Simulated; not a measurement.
# Sb4HfZr3Pd4, PBE: a self-consistent calculation at fixed positions

Program: an electronic-structure code (development build), plane waves with its own PAW datasets. The cell is a crystal's, with a point defect. It was generated, and needn't be a real material.

## Input

Lengths are in Å, energies in eV and positions fractional. Keys for the starting density, mixing and convergence are left out.

```yaml
crystal:
  lattice:
    - [6.978574, 0.207597, -0.185625]
    - [0.13067, 4.333672, 0.065663]
    - [-0.214392, 0.120487, 7.889785]
  atoms:
    - { symbol: Sb, position: [0.232071, 0.219945, 0.102028] }
    - { symbol: Sb, position: [0.258888, 0.827272, 0.627692] }
    - { symbol: Sb, position: [0.752922, 0.193169, 0.39893] }
    - { symbol: Sb, position: [0.733195, 0.793178, 0.893306] }
    - { symbol: Hf, position: [0.513751, 0.215321, 0.710453] }
    - { symbol: Zr, position: [0.982996, 0.779693, 0.191194] }
    - { symbol: Zr, position: [0.036657, 0.234496, 0.811484] }
    - { symbol: Zr, position: [0.447074, 0.750501, 0.288742] }
    - { symbol: Pd, position: [0.668347, 0.255356, 0.089148] }
    - { symbol: Pd, position: [0.861405, 0.761147, 0.562228] }
    - { symbol: Pd, position: [0.170698, 0.272509, 0.434526] }
    - { symbol: Pd, position: [0.390698, 0.742311, 0.93537] }
kpoints:
  mp_grid: { grid: [3, 4, 3], shift: [0.5, 0.5, 0.5] }
magnetization:
  spin_polarized: false
scf:
  occupations: { method: fermi_dirac }
  lower_state_search: "off"
hamiltonian:
  pseudopotentials: { kind: paw }
  xc: pbe
basis:
  ecutwfc: 420
```

## Result

- Free energy: -82106.9005 eV per cell, -6842.2417 eV per atom (its zero depends on the PAW datasets)
- Energy extrapolated to zero smearing: -82106.7970 eV per cell
- Valence electrons: 194
- k-points at the start of the run: 18
- Spin: not polarised

Electrons near each atom are the smooth valence density's integral over a sphere (radii in Å: Sb 1.40, Hf 1.40, Zr 1.40, Pd 1.40). The spheres may overlap, only waves up to 11 Å⁻¹ are summed, and the values aren't ionic charges.

| Atom | Electrons |
|---|---|
| Sb 1 | 13.50 |
| Sb 2 | 13.55 |
| Sb 3 | 13.49 |
| Sb 4 | 13.51 |
| Hf 5 | 24.04 |
| Zr 6 | 10.04 |
| Zr 7 | 10.07 |
| Zr 8 | 9.98 |
| Pd 9 | 17.48 |
| Pd 10 | 17.50 |
| Pd 11 | 17.44 |
| Pd 12 | 17.62 |

Long-wave Fourier components of the smooth valence density, as its integral over the cell times exp(-iG·r), in electrons:

| h k l | d, Å | Re | Im |
|---|---|---|---|
| 0 0 1 | 7.878 | -0.78 | 12.5 |
| 1 0 0 | 6.961 | -15.9 | -0.49 |
| 1 0 -1 | 5.365 | -19.2 | 17.7 |
| 1 0 1 | 5.079 | -18.2 | -13.2 |
| 0 1 0 | 4.326 | 19.2 | -13.1 |
| 0 0 2 | 3.939 | 7.49 | -8.20 |
| 0 1 1 | 3.846 | -11.4 | 11.3 |
| 1 1 0 | 3.779 | -3.42 | 10.2 |
| 0 1 -1 | 3.741 | 5.48 | -1.89 |
| 1 -1 0 | 3.578 | -0.72 | -5.50 |
| 1 0 -2 | 3.512 | 16.9 | 0.72 |
| 2 0 0 | 3.481 | -15.8 | 0.08 |
| 1 1 -1 | 3.409 | 15.7 | -4.03 |
| 1 1 1 | 3.406 | 1.35 | -18.3 |

This state isn't known to be the ground state.
